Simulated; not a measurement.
# Li4Mg2Pb2, r2SCAN: a self-consistent calculation at fixed positions

Program: an electronic-structure code (development build), plane waves with its own PAW datasets. The cell is a known structure type with other elements put in, then strained and with its atoms displaced. It was generated, and needn't be a real material.

## Input

Lengths are in Å, energies in eV and positions fractional. Keys for the starting density, mixing and convergence are left out.

```yaml
crystal:
  lattice:
    - [4.807558, 0.000292, -0.015363]
    - [-2.403526, 4.157346, 0.035235]
    - [-0.030578, 0.063327, 9.221779]
  atoms:
    - { symbol: Li, position: [0.312447, 0.718408, 0.597335] }
    - { symbol: Li, position: [0.6285, 0.246009, 0.09402] }
    - { symbol: Li, position: [0.287779, 0.606662, 0.896469] }
    - { symbol: Li, position: [0.668305, 0.343197, 0.417458] }
    - { symbol: Mg, position: [0.985243, 0.981924, 0.232061] }
    - { symbol: Mg, position: [0.04782, 0.981591, 0.769314] }
    - { symbol: Pb, position: [0.36764, 0.642021, 0.261552] }
    - { symbol: Pb, position: [0.693163, 0.357037, 0.738618] }
kpoints:
  mp_grid: { grid: [4, 4, 2], shift: [0.0, 0.0, 0.5] }
magnetization:
  spin_polarized: false
scf:
  occupations: { method: fermi_dirac }
  lower_state_search: "off"
hamiltonian:
  pseudopotentials: { kind: paw }
  xc: r2scan
basis:
  ecutwfc: 500
```

## Result

- Free energy: -28516.5477 eV per cell, -3564.5685 eV per atom (its zero depends on the PAW datasets)
- Energy extrapolated to zero smearing: -28516.5274 eV per cell
- Valence electrons: 60
- k-points at the start of the run: 16
- Spin: not polarised

Electrons near each atom are the smooth valence density's integral over a sphere (radii in Å: Li 1.40, Mg 1.40, Pb 1.40). The spheres may overlap, only waves up to 11 Å⁻¹ are summed, and the values aren't ionic charges.

| Atom | Electrons |
|---|---|
| Li 1 | 2.54 |
| Li 2 | 2.49 |
| Li 3 | 2.53 |
| Li 4 | 2.51 |
| Mg 5 | 8.97 |
| Mg 6 | 8.98 |
| Pb 7 | 12.27 |
| Pb 8 | 12.29 |

Long-wave Fourier components of the smooth valence density, as the integral over the cell of the density times exp(-iG·r), in electrons:

| h k l | d, Å | Re | Im |
|---|---|---|---|
| 0 0 1 | 9.221 | 0.17 | 0.33 |
| 0 0 2 | 4.611 | -33.8 | 0.07 |
| 1 0 0 | 4.162 | 1.48 | -0.30 |
| 1 -1 0 | 4.162 | 3.36 | -2.29 |
| 0 1 0 | 4.157 | 0.12 | 1.29 |
| 1 -1 -1 | 3.811 | -14.3 | 4.77 |
| 0 1 1 | 3.809 | 13.4 | -1.31 |
| 1 0 1 | 3.795 | -6.21 | 2.58 |
| 1 0 -1 | 3.792 | 11.0 | -3.95 |
| 1 -1 1 | 3.776 | 19.1 | -3.74 |
| 0 1 -1 | 3.771 | -7.84 | 0.02 |
| 1 -1 -2 | 3.108 | -8.10 | -0.19 |
| 0 1 2 | 3.108 | -6.80 | -4.07 |
| 1 0 2 | 3.091 | -4.56 | 0.53 |

This state isn't known to be the ground state.
